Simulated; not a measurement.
# O6Ti2Tl2, HSE06: a self-consistent calculation at fixed positions

Program: an electronic-structure code (development build), plane waves with its own PAW datasets. The cell is a known structure type with other elements put in, at an estimated volume. It was generated, and needn't be a real material.

## Input

Lengths are in Å, energies in eV and positions fractional. Keys for the starting density, mixing and convergence are left out.

```yaml
crystal:
  lattice:
    - [2.782148, 4.818821, 0.0]
    - [-2.782148, 4.818821, 0.0]
    - [-2.782148, 1.60627, 4.691666]
  atoms:
    - { symbol: O, position: [0.665, 0.085, 0.75] }
    - { symbol: O, position: [0.25, 0.915, 0.75] }
    - { symbol: O, position: [0.835, 0.5, 0.75] }
    - { symbol: O, position: [0.75, 0.085, 0.25] }
    - { symbol: O, position: [0.335, 0.915, 0.25] }
    - { symbol: O, position: [0.165, 0.5, 0.25] }
    - { symbol: Ti, position: [0.0, 0.0, 0.0] }
    - { symbol: Ti, position: [0.5, 0.0, 0.5] }
    - { symbol: Tl, position: [0.25, 0.5, 0.75] }
    - { symbol: Tl, position: [0.75, 0.5, 0.25] }
kpoints:
  mp_grid: { grid: [3, 3, 2], shift: [0, 0, 0] }
magnetization:
  spin_polarized: false
scf:
  occupations: { method: gaussian, width: 0.0155 }
hamiltonian:
  pseudopotentials: { kind: paw }
  xc: hse06
total_charge: -1
basis:
  ecutwfc: 420
```

## Result

The hybrid ran on the mesh above. Its free energy and density were then corrected to a 4×5×4 mesh, by adding the change that a PBE run showed between the two meshes.

- Free energy: -31289.1986 eV per cell, -3128.9199 eV per atom (its zero depends on the PAW datasets)
- Valence electrons: 87
- k-points at the start of the run: 8
- Spin: not polarised

Electrons near each atom are the smooth valence density's integral over a sphere (radii in Å: O 0.95, Ti 1.40, Tl 1.40). The spheres may overlap, only waves up to 11 Å⁻¹ are summed, and the values aren't ionic charges.

| Atom | Electrons |
|---|---|
| O 1 | 5.71 |
| O 2 | 5.71 |
| O 3 | 5.71 |
| O 4 | 5.71 |
| O 5 | 5.71 |
| O 6 | 5.71 |
| Ti 7 | 11.33 |
| Ti 8 | 11.33 |
| Tl 9 | 11.34 |
| Tl 10 | 11.34 |

Long-wave Fourier components of the smooth valence density, as its integral over the cell times exp(-iG·r), in electrons:

| h k l | d, Å | Re | Im |
|---|---|---|---|
| 0 1 0 | 3.976 | 6.84 | 0.00 |
| 1 0 -1 | 3.976 | 6.84 | 0.00 |
| 1 1 1 | 3.976 | 6.84 | 0.00 |
| 0 1 2 | 2.842 | 20.3 | 0.00 |
| 1 0 1 | 2.842 | 20.3 | 0.00 |
| 1 1 -1 | 2.842 | 20.3 | 0.00 |
| 1 -1 -1 | 2.782 | 15.4 | 0.00 |
| 1 2 1 | 2.782 | 15.4 | 0.00 |
| 2 1 0 | 2.782 | 15.5 | 0.00 |
| 1 2 0 | 2.393 | 14.2 | 0.00 |
| 1 2 2 | 2.393 | -14.2 | 0.00 |
| 1 -1 0 | 2.393 | -14.2 | 0.00 |
| 1 -1 -2 | 2.393 | 14.2 | 0.00 |
| 2 1 1 | 2.393 | 14.2 | 0.00 |

This state isn't known to be the ground state.
